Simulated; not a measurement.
# Cl2Ba2H2Cr2O8V2, PBE: a self-consistent calculation at fixed positions

Program: an electronic-structure code (development build), plane waves with its own PAW datasets. The cell is a stack of two films. It was generated, and needn't be a real material.

## Input

Lengths are in Å, energies in eV and positions fractional. Keys for the starting density, mixing and convergence are left out.

```yaml
crystal:
  lattice:
    - [4.727092, 0.055577, 0.021948]
    - [-1.014452, -7.101259, -0.057095]
    - [0.041635, 0.063354, 9.06789]
  atoms:
    - { symbol: Cl, position: [0.713544, 0.25367, 0.342807] }
    - { symbol: Cl, position: [0.216466, 0.94586, 0.113512] }
    - { symbol: Ba, position: [0.713405, 0.809056, 0.340321] }
    - { symbol: Ba, position: [0.217297, 0.388464, 0.113013] }
    - { symbol: H, position: [0.220461, 0.60011, 0.343808] }
    - { symbol: H, position: [0.715605, 0.601441, 0.113401] }
    - { symbol: Cr, position: [0.849294, 0.720856, 0.80316] }
    - { symbol: Cr, position: [0.963661, 0.034956, 0.577589] }
    - { symbol: O, position: [0.130162, 0.612921, 0.706284] }
    - { symbol: O, position: [0.666338, 0.109309, 0.699543] }
    - { symbol: O, position: [0.552114, 0.823395, 0.898449] }
    - { symbol: O, position: [0.035226, 0.332567, 0.903624] }
    - { symbol: O, position: [0.566912, 0.483999, 0.814706] }
    - { symbol: O, position: [0.129132, 0.963611, 0.789426] }
    - { symbol: O, position: [0.745472, 0.77791, 0.569545] }
    - { symbol: O, position: [0.190158, 0.294651, 0.591423] }
    - { symbol: V, position: [0.228834, 0.430066, 0.753701] }
    - { symbol: V, position: [0.47042, 0.009331, 0.851307] }
kpoints:
  mp_grid: { grid: [4, 3, 2], shift: [0.5, 0.0, 0.5] }
magnetization:
  spin_polarized: false
scf:
  occupations: { method: fermi_dirac }
  lower_state_search: "off"
hamiltonian:
  pseudopotentials: { kind: paw }
  xc: pbe
basis:
  ecutwfc: 420
```

## Result

- Free energy: -31212.0608 eV per cell, -1734.0034 eV per atom (its zero depends on the PAW datasets)
- Energy extrapolated to zero smearing: -31211.8110 eV per cell
- Valence electrons: 138
- k-points at the start of the run: 12
- Spin: not polarised

Electrons near each atom are the smooth valence density's integral over a sphere (radii in Å: Cl 1.28, Ba 1.40, H 0.66, Cr 1.40, O 0.95, V 1.40). The spheres may overlap, only waves up to 11 Å⁻¹ are summed, and the values aren't ionic charges.

| Atom | Electrons |
|---|---|
| Cl 1 | 6.16 |
| Cl 2 | 6.21 |
| Ba 3 | 7.58 |
| Ba 4 | 7.55 |
| H 5 | 0.59 |
| H 6 | 0.60 |
| Cr 7 | 13.90 |
| Cr 8 | 13.52 |
| O 9 | 5.97 |
| O 10 | 5.66 |
| O 11 | 5.97 |
| O 12 | 5.78 |
| O 13 | 5.73 |
| O 14 | 5.74 |
| O 15 | 5.64 |
| O 16 | 5.65 |
| V 17 | 15.61 |
| V 18 | 14.79 |

Long-wave Fourier components of the smooth valence density, as its integral over the cell times exp(-iG·r), in electrons:

| h k l | d, Å | Re | Im |
|---|---|---|---|
| 0 0 1 | 9.067 | 3.13 | 50.9 |
| 0 1 0 | 7.088 | 10.9 | 4.41 |
| 0 1 -1 | 5.623 | -1.70 | 2.34 |
| 0 1 1 | 5.546 | -12.4 | 4.39 |
| 1 0 0 | 4.672 | 10.6 | -0.27 |
| 0 0 2 | 4.533 | -27.2 | 8.41 |
| 1 -1 0 | 4.208 | 16.8 | 15.6 |
| 1 0 1 | 4.165 | -8.07 | -7.38 |
| 1 0 -1 | 4.141 | -17.1 | -19.6 |
| 0 1 -2 | 3.844 | 21.7 | -4.27 |
| 1 -1 1 | 3.838 | -17.5 | -1.54 |
| 1 -1 -1 | 3.795 | -8.88 | -14.1 |
| 0 1 2 | 3.795 | 1.19 | -7.04 |
| 1 1 0 | 3.652 | -22.2 | 10.4 |

This state isn't known to be the ground state.
